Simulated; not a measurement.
# H2Lu, PBE: a self-consistent calculation at fixed positions

Program: an electronic-structure code (development build), plane waves with its own PAW datasets. The cell is a crystal's, with a point defect. It was generated, and needn't be a real material.

## Input

Lengths are in Å, energies in eV and positions fractional. Keys for the starting density, mixing and convergence are left out.

```yaml
crystal:
  lattice:
    - [0.085567, 2.482257, 2.576684]
    - [2.577428, 0.060858, 2.601392]
    - [2.663643, 2.59318, -0.025356]
  atoms:
    - { symbol: H, position: [0.920876, 0.065924, 0.987046] }
    - { symbol: H, position: [0.323002, 0.207033, 0.270033] }
    - { symbol: Lu, position: [0.647457, 0.876053, 0.659229] }
kpoints:
  mp_grid: { grid: [6, 6, 6], shift: [0.0, 0.0, 0.0] }
magnetization:
  spin_polarized: false
scf:
  occupations: { method: gaussian, width: 0.011 }
  lower_state_search: "off"
hamiltonian:
  pseudopotentials: { kind: paw }
  xc: pbe
basis:
  ecutwfc: 420
```

## Result

- Free energy: -14764.4733 eV per cell, -4921.4911 eV per atom (its zero depends on the PAW datasets)
- Energy extrapolated to zero smearing: -14764.4733 eV per cell
- Valence electrons: 27
- k-points at the start of the run: 112
- Spin: not polarised

Electrons near each atom are the smooth valence density's integral over a sphere (radii in Å: H 0.66, Lu 1.40). The spheres may overlap, only waves up to 11 Å⁻¹ are summed, and the values aren't ionic charges.

| Atom | Electrons |
|---|---|
| H 1 | 0.69 |
| H 2 | 0.67 |
| Lu 3 | 22.97 |

Long-wave Fourier components of the smooth valence density, as its integral over the cell times exp(-iG·r), in electrons:

| h k l | d, Å | Re | Im |
|---|---|---|---|
| 0 0 1 | 3.044 | -8.74 | 13.9 |
| 1 1 1 | 3.004 | 8.01 | -14.9 |
| 0 1 0 | 2.908 | 12.9 | 10.9 |
| 1 0 0 | 2.870 | -9.73 | 13.0 |
| 1 1 0 | 2.601 | -15.5 | 2.45 |
| 0 1 1 | 2.573 | -15.2 | 3.13 |
| 1 0 1 | 2.503 | -5.28 | -13.5 |
| 1 1 2 | 1.858 | 7.13 | 9.61 |
| 1 2 1 | 1.830 | 11.5 | -4.28 |
| 1 0 -1 | 1.829 | 12.2 | 0.89 |
| 0 1 -1 | 1.821 | 3.07 | -11.1 |
| 2 1 1 | 1.786 | 5.95 | 9.63 |
| 1 -1 0 | 1.736 | 1.94 | 10.6 |
| 0 1 2 | 1.582 | 3.47 | -8.57 |

This state isn't known to be the ground state.
